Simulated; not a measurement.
# O10La3Re2, PBE: a self-consistent calculation at fixed positions

Program: an electronic-structure code (development build), plane waves with its own PAW datasets. The cell is strained, with displaced atoms. It was generated, and needn't be a real material.

## Input

Lengths are in Å, energies in eV and positions fractional. Keys for the starting density, mixing and convergence are left out.

```yaml
crystal:
  lattice:
    - [3.864435, 3.874959, 0.027231]
    - [3.821906, -3.832241, 0.025809]
    - [2.93019, 0.015363, -6.250373]
  atoms:
    - { symbol: O, position: [0.679779, 0.675769, 0.514466] }
    - { symbol: O, position: [0.324465, 0.33831, 0.455842] }
    - { symbol: O, position: [0.88868, 0.90763, 0.709378] }
    - { symbol: O, position: [0.108848, 0.087484, 0.271513] }
    - { symbol: La, position: [0.249607, 0.728198, 0.51632] }
    - { symbol: La, position: [0.752871, 0.241519, 0.510691] }
    - { symbol: O, position: [0.391343, 0.871129, 0.809329] }
    - { symbol: O, position: [0.124912, 0.58567, 0.212583] }
    - { symbol: O, position: [0.589484, 0.146158, 0.214715] }
    - { symbol: O, position: [0.863632, 0.398396, 0.788864] }
    - { symbol: La, position: [0.0049, 0.983195, 0.014786] }
    - { symbol: Re, position: [0.6218, 0.64017, 0.832185] }
    - { symbol: Re, position: [0.35959, 0.368699, 0.177222] }
    - { symbol: O, position: [0.634355, 0.634196, 0.099248] }
    - { symbol: O, position: [0.365842, 0.353481, 0.911164] }
kpoints:
  mp_grid: { grid: [4, 4, 3], shift: [0.5, 0.0, 0.5] }
magnetization:
  spin_polarized: false
scf:
  occupations: { method: fermi_dirac }
  lower_state_search: "off"
hamiltonian:
  pseudopotentials: { kind: paw }
  xc: pbe
basis:
  ecutwfc: 420
```

## Result

- Free energy: -46172.2464 eV per cell, -3078.1498 eV per atom (its zero depends on the PAW datasets)
- Energy extrapolated to zero smearing: -46172.1851 eV per cell
- Valence electrons: 123
- k-points at the start of the run: 24
- Spin: not polarised

Electrons near each atom are the smooth valence density's integral over a sphere (radii in Å: O 0.95, La 1.40, Re 1.40). The spheres may overlap, only waves up to 11 Å⁻¹ are summed, and the values aren't ionic charges.

| Atom | Electrons |
|---|---|
| O 1 | 5.72 |
| O 2 | 5.87 |
| O 3 | 5.89 |
| O 4 | 5.89 |
| La 5 | 8.30 |
| La 6 | 8.32 |
| O 7 | 5.85 |
| O 8 | 5.89 |
| O 9 | 5.85 |
| O 10 | 5.76 |
| La 11 | 8.29 |
| Re 12 | 15.44 |
| Re 13 | 16.13 |
| O 14 | 5.89 |
| O 15 | 5.89 |

Long-wave Fourier components of the smooth valence density, as the integral over the cell of the density times exp(-iG·r), in electrons:

| h k l | d, Å | Re | Im |
|---|---|---|---|
| 0 0 1 | 6.270 | 5.46 | -1.45 |
| 1 0 0 | 5.201 | -13.5 | -1.21 |
| 0 1 0 | 5.148 | -13.8 | 0.40 |
| 1 0 1 | 4.805 | -24.3 | -2.04 |
| 0 1 1 | 4.765 | -21.7 | 1.79 |
| 1 -1 0 | 3.853 | 25.0 | 0.98 |
| 1 1 1 | 3.799 | 19.8 | -0.63 |
| 1 0 -1 | 3.503 | 12.7 | -1.09 |
| 1 1 0 | 3.491 | 6.93 | 1.39 |
| 0 1 -1 | 3.486 | 14.3 | -0.74 |
| 1 -1 -1 | 3.283 | 15.3 | 1.15 |
| 1 -1 1 | 3.283 | 12.3 | -4.42 |
| 1 0 2 | 3.154 | -0.49 | -3.00 |
| 0 1 2 | 3.143 | -1.89 | 1.21 |

This state isn't known to be the ground state.
